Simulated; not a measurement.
# Co4La2, LDA with spin-orbit coupling: a self-consistent calculation at fixed positions

Program: an electronic-structure code (development build), plane waves with its own PAW datasets. The cell is a known structure type with other elements put in, at an estimated volume. It was generated, and needn't be a real material.

## Input

Lengths are in Å, energies in eV and positions fractional. Keys for the starting density, mixing and convergence are left out.

```yaml
crystal:
  lattice:
    - [0.0, 3.843044, 3.843044]
    - [3.843044, 0.0, 3.843044]
    - [3.843044, 3.843044, 0.0]
  atoms:
    - { symbol: Co, position: [0.625, 0.625, 0.625] }
    - { symbol: Co, position: [0.125, 0.625, 0.625] }
    - { symbol: Co, position: [0.625, 0.625, 0.125] }
    - { symbol: Co, position: [0.625, 0.125, 0.625] }
    - { symbol: La, position: [0.0, 0.0, 0.0] }
    - { symbol: La, position: [0.25, 0.25, 0.25] }
kpoints:
  mp_grid: { grid: [4, 4, 4], shift: [0.0, 0.0, 0.0] }
magnetization:
  noncollinear: true
  spin_orbit: true
scf:
  occupations: { method: fermi_dirac }
hamiltonian:
  pseudopotentials: { kind: paw_fr }
  xc: lda
basis:
  ecutwfc: 420
```

## Result

- Free energy: -32413.3003 eV per cell, -5402.2167 eV per atom (its zero depends on the PAW datasets)
- Energy extrapolated to zero smearing: -32413.1231 eV per cell
- Valence electrons: 90
- k-points at the start of the run: 8
- Spin: spinor wavefunctions, with every site's spin moment under 0.01 μB

Electrons near each atom are the smooth valence density's integral over a sphere (radii in Å: Co 1.39, La 1.40). The spheres may overlap, only waves up to 11 Å⁻¹ are summed, and the values aren't ionic charges.

| Atom | Electrons |
|---|---|
| Co 1 | 16.50 |
| Co 2 | 16.50 |
| Co 3 | 16.50 |
| Co 4 | 16.50 |
| La 5 | 8.30 |
| La 6 | 8.30 |

Long-wave Fourier components of the smooth valence density, as its integral over the cell times exp(-iG·r), in electrons:

| h k l | d, Å | Re | Im |
|---|---|---|---|
| 0 1 0 | 4.438 | -14.1 | 14.1 |
| 1 0 0 | 4.438 | -14.1 | 14.1 |
| 0 0 1 | 4.438 | -14.1 | 14.1 |
| 1 1 1 | 4.438 | -14.1 | -14.1 |
| 1 -1 0 | 2.717 | 6.56 | 0.00 |
| 0 1 -1 | 2.717 | 6.56 | 0.00 |
| 1 0 -1 | 2.717 | 6.56 | 0.00 |
| 1 2 1 | 2.717 | 6.56 | 0.00 |
| 2 1 1 | 2.717 | 6.56 | 0.00 |
| 1 1 2 | 2.717 | 6.56 | 0.00 |
| 0 2 1 | 2.317 | 17.5 | 17.5 |
| 1 2 0 | 2.317 | 17.5 | 17.5 |
| 1 -1 1 | 2.317 | 17.5 | -17.5 |
| 1 -1 -1 | 2.317 | 17.5 | 17.5 |

A later search on this cell and these settings reached a lower state, so the state above isn't the ground state.
